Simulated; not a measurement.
# B7, a composed functional: a self-consistent calculation at fixed positions

Program: an electronic-structure code (development build), plane waves with its own PAW datasets. The cell is disordered. It was generated, and needn't be a real material.

## Input

Lengths are in Å, energies in eV and positions fractional. Keys for the starting density, mixing and convergence are left out.

```yaml
crystal:
  lattice:
    - [3.952923, 0.503105, -0.588076]
    - [0.574473, 4.23263, 0.239517]
    - [-0.568438, -0.301683, 3.533179]
  atoms:
    - { symbol: B, position: [0.870889, 0.086441, 0.551982] }
    - { symbol: B, position: [0.582818, 0.84797, 0.113437] }
    - { symbol: B, position: [0.06822, 0.479869, 0.381672] }
    - { symbol: B, position: [0.386614, 0.037342, 0.561047] }
    - { symbol: B, position: [0.069773, 0.86481, 0.081986] }
    - { symbol: B, position: [0.627098, 0.562111, 0.565408] }
    - { symbol: B, position: [0.636533, 0.294863, 0.013884] }
kpoints:
  mp_grid: { grid: [5, 4, 5], shift: [0.5, 0.5, 0.5] }
magnetization:
  spin_polarized: false
scf:
  occupations: { method: fermi_dirac }
  lower_state_search: "off"
hamiltonian:
  pseudopotentials: { kind: paw }
  xc: { exchange: pbe, correlation: lda }
basis:
  ecutwfc: 420
```

## Result

- Free energy: -1107.8684 eV per cell, -158.2669 eV per atom (its zero depends on the PAW datasets)
- Energy extrapolated to zero smearing: -1107.8329 eV per cell
- Valence electrons: 21
- k-points at the start of the run: 50
- Spin: not polarised

Electrons near each atom are the smooth valence density's integral over a sphere (radii in Å: B 1.15). The spheres may overlap, only waves up to 11 Å⁻¹ are summed, and the values aren't ionic charges.

| Atom | Electrons |
|---|---|
| B 1 | 2.86 |
| B 2 | 2.88 |
| B 3 | 2.65 |
| B 4 | 2.92 |
| B 5 | 2.77 |
| B 6 | 2.75 |
| B 7 | 2.74 |

Long-wave Fourier components of the smooth valence density, as its integral over the cell times exp(-iG·r), in electrons:

| h k l | d, Å | Re | Im |
|---|---|---|---|
| 0 1 0 | 4.144 | 1.70 | 0.22 |
| 1 0 0 | 3.714 | -0.82 | 2.06 |
| 0 0 1 | 3.413 | -1.44 | -1.22 |
| 1 1 0 | 3.178 | 0.57 | -0.63 |
| 1 0 -1 | 3.017 | -0.12 | 1.49 |
| 0 1 1 | 2.674 | 1.55 | 1.14 |
| 1 1 -1 | 2.667 | 0.72 | 0.42 |
| 0 1 -1 | 2.597 | -0.25 | 0.50 |
| 1 -1 0 | 2.481 | -0.68 | -0.52 |
| 1 -1 -1 | 2.261 | -0.65 | -1.36 |
| 1 0 1 | 2.199 | -0.55 | -0.33 |
| 1 1 1 | 2.089 | 1.13 | 1.18 |
| 0 2 0 | 2.072 | 0.99 | 0.38 |
| 1 2 0 | 2.033 | 0.65 | -0.34 |

This state isn't known to be the ground state.
